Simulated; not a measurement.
# MnFe2Si, PBE +U with spin-orbit coupling: a self-consistent calculation at fixed positions

Program: an electronic-structure code (development build), plane waves with its own PAW datasets. The cell is strained, with displaced atoms. It was generated, and needn't be a real material.

## Input

Lengths are in Å, energies in eV and positions fractional. Keys for the starting density, mixing and convergence are left out.

```yaml
crystal:
  lattice:
    - [-0.091402, 2.664902, 2.770724]
    - [2.758161, -0.017931, 2.697253]
    - [2.80688, 2.64015, -0.066651]
  atoms:
    - { symbol: Mn, position: [0.013174, 0.986663, 0.022199], spin: 4.5, spin_axis: [0.7283, 0.68504, -0.01729] }
    - { symbol: Fe, position: [0.24695, 0.268973, 0.256844], spin: -4, spin_axis: [0.7283, 0.68504, -0.01729] }
    - { symbol: Fe, position: [0.773277, 0.746142, 0.764492], spin: 4, spin_axis: [0.7283, 0.68504, -0.01729] }
    - { symbol: Si, position: [0.516977, 0.489476, 0.504483] }
kpoints:
  mp_grid: { grid: [6, 6, 6], shift: [0.0, 0.0, 0.0] }
magnetization:
  noncollinear: true
  spin_orbit: true
scf:
  occupations: { method: fermi_dirac }
hamiltonian:
  pseudopotentials: { kind: paw_fr }
  xc: pbe
  hubbard:
    projectors: all-electron-ortho-atomic
    sites:
      - { species: Fe, l: d, u: 3.49, j: 0.59 }
      - { species: Mn, l: d, u: 5.96, j: 0.41 }
basis:
  ecutwfc: 420
```

## Result

- Free energy: -13488.7159 eV per cell, -3372.1790 eV per atom (its zero depends on the PAW datasets)
- Energy extrapolated to zero smearing: -13488.6972 eV per cell
- Valence electrons: 51
- k-points at the start of the run: 216
- Spin: spinor wavefunctions
- Total spin moment of the cell: about (2.0, -1.0, -2.0) μB

Electrons near each atom are the smooth valence density's integral over a sphere (radii in Å: Mn 1.40, Fe 1.40, Si 1.40). The spheres may overlap, only waves up to 11 Å⁻¹ are summed, and the values aren't ionic charges. The spin moments are the program's own, under a smooth weight round each atom that overlaps its neighbours', so an atom can show some of a neighbour's spin and they needn't add up to the total.

| Atom | Electrons | Spin moment (x, y, z), μB |
|---|---|---|
| Mn 1 | 15.20 | 2.36, -1.15, -2.40 |
| Fe 2 | 16.54 | -1.14, 0.56, 1.18 |
| Fe 3 | 16.61 | 0.78, -0.38, -0.82 |
| Si 4 | 4.23 | -0.02, 0.01, 0.02 |

Eigenvalues of the Hubbard occupation matrices (spin and orbital together):

- Mn 1 3d: 0.08 0.09 0.18 0.22 0.25 0.93 0.94 0.95 0.98 0.98
- Fe 2 3d: 0.20 0.21 0.34 0.85 0.86 0.87 0.88 0.90 0.90 0.94
- Fe 3 3d: 0.22 0.26 0.78 0.80 0.83 0.83 0.85 0.85 0.89 0.90

Long-wave Fourier components of the smooth valence density, as the integral over the cell of the density times exp(-iG·r), in electrons:

| h k l | d, Å | Re | Im |
|---|---|---|---|
| 1 0 0 | 3.245 | 11.5 | -0.82 |
| 0 0 1 | 3.206 | 9.95 | -1.45 |
| 0 1 0 | 3.137 | 7.68 | 0.96 |
| 1 1 1 | 3.110 | 8.47 | -1.32 |
| 0 1 1 | 2.825 | -11.1 | 2.04 |
| 1 1 0 | 2.765 | -11.1 | 2.42 |
| 1 0 1 | 2.661 | -10.9 | 0.55 |
| 1 0 -1 | 2.027 | 24.7 | 0.49 |
| 1 -1 0 | 1.952 | 23.4 | -1.48 |
| 1 2 1 | 1.928 | 22.9 | -4.00 |
| 1 1 2 | 1.922 | 22.5 | -5.87 |
| 2 1 1 | 1.919 | 22.5 | -5.39 |
| 0 1 -1 | 1.915 | 22.9 | 1.89 |
| 1 -1 -1 | 1.722 | 4.65 | -0.30 |

This state isn't known to be the ground state.
